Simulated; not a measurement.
# O2CdCs2, a composed functional: a self-consistent calculation at fixed positions

Program: an electronic-structure code (development build), plane waves with its own PAW datasets. The cell is a crystal's, with a point defect. It was generated, and needn't be a real material.

## Input

Lengths are in Å, energies in eV and positions fractional. Keys for the starting density, mixing and convergence are left out.

```yaml
crystal:
  lattice:
    - [0.105101, 4.275995, 0.183735]
    - [4.279961, 0.105101, 0.006602]
    - [2.181521, 1.884112, -7.124392]
  atoms:
    - { symbol: O, position: [0.121022, 0.139085, 0.734359] }
    - { symbol: Cd, position: [0.887628, 0.858339, 0.268311] }
    - { symbol: O, position: [0.018531, 0.993977, 0.996355] }
    - { symbol: Cs, position: [0.365872, 0.349692, 0.315378] }
    - { symbol: Cs, position: [0.653388, 0.640676, 0.690883] }
kpoints:
  mp_grid: { grid: [3, 3, 2], shift: [0, 0, 0] }
magnetization:
  spin_polarized: false
scf:
  occupations: { method: cold, width: 0.1224 }
hamiltonian:
  pseudopotentials: { kind: paw }
  xc: { exchange: pbesol, correlation: pbesol, exx: { coeff: 0.164 } }
basis:
  ecutwfc: 420
```

## Result

The hybrid ran on the mesh above. Its free energy and density were then corrected to a 4×5×3 mesh, by adding the change that a PBEsol run showed between the two meshes.

- Free energy: -20525.3222 eV per cell, -4105.0644 eV per atom (its zero depends on the PAW datasets)
- Valence electrons: 50
- k-points at the start of the run: 10
- Spin: not polarised

Electrons near each atom are the smooth valence density's integral over a sphere (radii in Å: O 0.95, Cd 1.40, Cs 1.40). The spheres may overlap, only waves up to 11 Å⁻¹ are summed, and the values aren't ionic charges.

| Atom | Electrons |
|---|---|
| O 1 | 5.37 |
| Cd 2 | 19.11 |
| O 3 | 5.43 |
| Cs 4 | 6.76 |
| Cs 5 | 6.71 |

Long-wave Fourier components of the smooth valence density, as its integral over the cell times exp(-iG·r), in electrons:

| h k l | d, Å | Re | Im |
|---|---|---|---|
| 0 0 1 | 7.200 | -2.34 | -12.1 |
| 1 0 0 | 4.184 | 15.2 | 6.63 |
| 0 1 1 | 4.099 | 15.2 | -7.48 |
| 0 1 0 | 4.099 | 12.7 | 8.49 |
| 1 0 1 | 3.994 | 12.6 | -9.24 |
| 0 0 2 | 3.600 | -20.3 | 2.89 |
| 1 0 -1 | 3.330 | -2.60 | 5.71 |
| 0 1 2 | 3.193 | -3.53 | -5.33 |
| 0 1 -1 | 3.193 | -4.68 | 5.25 |
| 1 1 1 | 3.095 | 28.9 | -1.64 |
| 1 0 2 | 3.060 | -5.44 | -4.72 |
| 1 -1 0 | 2.947 | 27.4 | -3.13 |
| 1 1 0 | 2.909 | 2.15 | 8.64 |
| 1 -1 -1 | 2.785 | 3.00 | 8.06 |

This state isn't known to be the ground state.
